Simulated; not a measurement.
# GeBaAg2Se4, r2SCAN: a self-consistent calculation at fixed positions

Program: an electronic-structure code (development build), plane waves with its own PAW datasets. The cell is a crystal's, with a point defect. It was generated, and needn't be a real material. It carries a charge of +1 e.

## Input

Lengths are in Å, energies in eV and positions fractional. Keys for the starting density, mixing and convergence are left out.

```yaml
crystal:
  lattice:
    - [-3.585206, 3.69703, 4.013768]
    - [3.59678, -3.681002, 4.009561]
    - [3.578022, 3.674021, -3.999662]
  atoms:
    - { symbol: Ge, position: [0.479254, 0.483072, 0.986054] }
    - { symbol: Ba, position: [0.018712, 0.005137, 0.038973] }
    - { symbol: Ag, position: [0.667141, 0.185002, 0.478054] }
    - { symbol: Se, position: [0.287991, 0.760494, 0.493281] }
    - { symbol: Se, position: [0.788629, 0.832899, 0.333073] }
    - { symbol: Se, position: [0.455376, 0.456137, 0.612861] }
    - { symbol: Se, position: [0.167751, 0.570325, 0.042416] }
    - { symbol: Ag, position: [0.544012, 0.145829, 0.98941] }
kpoints:
  mp_grid: { grid: [4, 4, 4], shift: [0.5, 0.0, 0.0] }
magnetization:
  spin_polarized: false
scf:
  occupations: { method: fermi_dirac }
  lower_state_search: "off"
hamiltonian:
  pseudopotentials: { kind: paw }
  xc: r2scan
total_charge: 1
basis:
  ecutwfc: 500
```

## Result

- Free energy: -47399.2460 eV per cell, -5924.9057 eV per atom (its zero depends on the PAW datasets)
- Energy extrapolated to zero smearing: -47399.1929 eV per cell
- Valence electrons: 125
- k-points at the start of the run: 32
- Spin: not polarised

Electrons near each atom are the smooth valence density's integral over a sphere (radii in Å: Ge 1.40, Ba 1.40, Ag 1.40, Se 1.40). The spheres may overlap, only waves up to 11 Å⁻¹ are summed, and the values aren't ionic charges.

| Atom | Electrons |
|---|---|
| Ge 1 | 13.39 |
| Ba 2 | 7.29 |
| Ag 3 | 17.95 |
| Se 4 | 14.85 |
| Se 5 | 15.18 |
| Se 6 | 15.06 |
| Se 7 | 15.05 |
| Ag 8 | 18.07 |

Long-wave Fourier components of the smooth valence density, as the integral over the cell of the density times exp(-iG·r), in electrons:

| h k l | d, Å | Re | Im |
|---|---|---|---|
| 1 0 0 | 5.439 | -36.0 | 0.57 |
| 0 1 -1 | 5.418 | -22.4 | 3.59 |
| 0 1 0 | 5.356 | -6.93 | -1.52 |
| 1 0 -1 | 5.341 | -6.97 | 1.90 |
| 1 -1 0 | 5.146 | -8.53 | 2.23 |
| 0 0 1 | 5.136 | 0.40 | -8.97 |
| 1 1 -1 | 4.012 | -21.9 | -2.51 |
| 1 -1 1 | 3.686 | 10.0 | -2.29 |
| 1 -1 -1 | 3.587 | -0.14 | -5.98 |
| 1 1 0 | 3.169 | 27.3 | 46.1 |
| 2 0 -1 | 3.165 | 36.1 | -33.8 |
| 0 2 -1 | 3.163 | 30.4 | -31.1 |
| 1 1 -2 | 3.154 | 30.8 | 40.9 |
| 2 -1 0 | 3.039 | 7.76 | 21.0 |

This state isn't known to be the ground state.
